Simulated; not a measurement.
# Li2PbSiS4, r2SCAN: a self-consistent calculation at fixed positions

Program: an electronic-structure code (development build), plane waves with its own PAW datasets. The cell is strained, with displaced atoms. It was generated, and needn't be a real material.

## Input

Lengths are in Å, energies in eV and positions fractional. Keys for the starting density, mixing and convergence are left out.

```yaml
crystal:
  lattice:
    - [-3.234247, 3.279292, 4.000763]
    - [3.329637, -3.260946, 4.065139]
    - [3.31512, 3.341819, -3.985433]
  atoms:
    - { symbol: Li, position: [0.750749, 0.260472, 0.501641], spin: 0.125 }
    - { symbol: Li, position: [0.250054, 0.75077, 0.502553], spin: 0.125 }
    - { symbol: Pb, position: [0.490549, 0.490832, 0.985673], spin: 0.125 }
    - { symbol: Si, position: [0.996014, 0.994922, 0.996728], spin: 0.125 }
    - { symbol: S, position: [0.334837, 0.349099, 0.374801], spin: 0.125 }
    - { symbol: S, position: [0.660285, 0.029239, 0.994206], spin: 0.125 }
    - { symbol: S, position: [0.9691, 0.969833, 0.614322], spin: 0.125 }
    - { symbol: S, position: [0.045187, 0.648459, 0.991716], spin: 0.125 }
kpoints:
  mp_grid: { grid: [4, 4, 4], shift: [0.0, 0.0, 0.5] }
magnetization:
  spin_polarized: true
scf:
  occupations: { method: fermi_dirac, width: 0.0328 }
hamiltonian:
  pseudopotentials: { kind: paw }
  xc: r2scan
basis:
  ecutwfc: 500
total_charge: -1.0
```

## Result

- Free energy: -16595.1481 eV per cell, -2074.3935 eV per atom (its zero depends on the PAW datasets)
- Energy extrapolated to zero smearing: -16595.1434 eV per cell
- Valence electrons: 49
- k-points at the start of the run: 32
- Spin: collinear, with every site's spin moment under 0.01 μB

Electrons near each atom are the smooth valence density's integral over a sphere (radii in Å: Li 1.40, Pb 1.40, Si 1.40, S 1.32). The spheres may overlap, only waves up to 11 Å⁻¹ are summed, and the values aren't ionic charges.

| Atom | Electrons |
|---|---|
| Li 1 | 2.67 |
| Li 2 | 2.72 |
| Pb 3 | 11.90 |
| Si 4 | 3.90 |
| S 5 | 5.42 |
| S 6 | 5.50 |
| S 7 | 5.41 |
| S 8 | 5.43 |

Long-wave Fourier components of the smooth valence density, as its integral over the cell times exp(-iG·r), in electrons:

| h k l | d, Å | Re | Im |
|---|---|---|---|
| 0 1 0 | 5.188 | -4.98 | -0.56 |
| 1 0 0 | 5.127 | -4.29 | -1.05 |
| 0 1 -1 | 5.106 | -4.65 | 0.30 |
| 1 0 -1 | 5.068 | -4.81 | 0.31 |
| 0 0 1 | 4.747 | 10.6 | 1.22 |
| 1 -1 0 | 4.633 | 10.4 | 0.83 |
| 1 1 -1 | 4.032 | 1.48 | 0.69 |
| 1 -1 -1 | 3.321 | 3.88 | -0.02 |
| 1 -1 1 | 3.310 | 4.31 | 0.70 |
| 1 1 0 | 3.104 | 11.9 | 9.78 |
| 0 2 -1 | 3.062 | 11.5 | -8.63 |
| 1 1 -2 | 3.043 | 12.6 | 8.54 |
| 2 0 -1 | 3.021 | 11.2 | -8.70 |
| 0 1 1 | 2.832 | -7.65 | 4.17 |

This state isn't known to be the ground state.
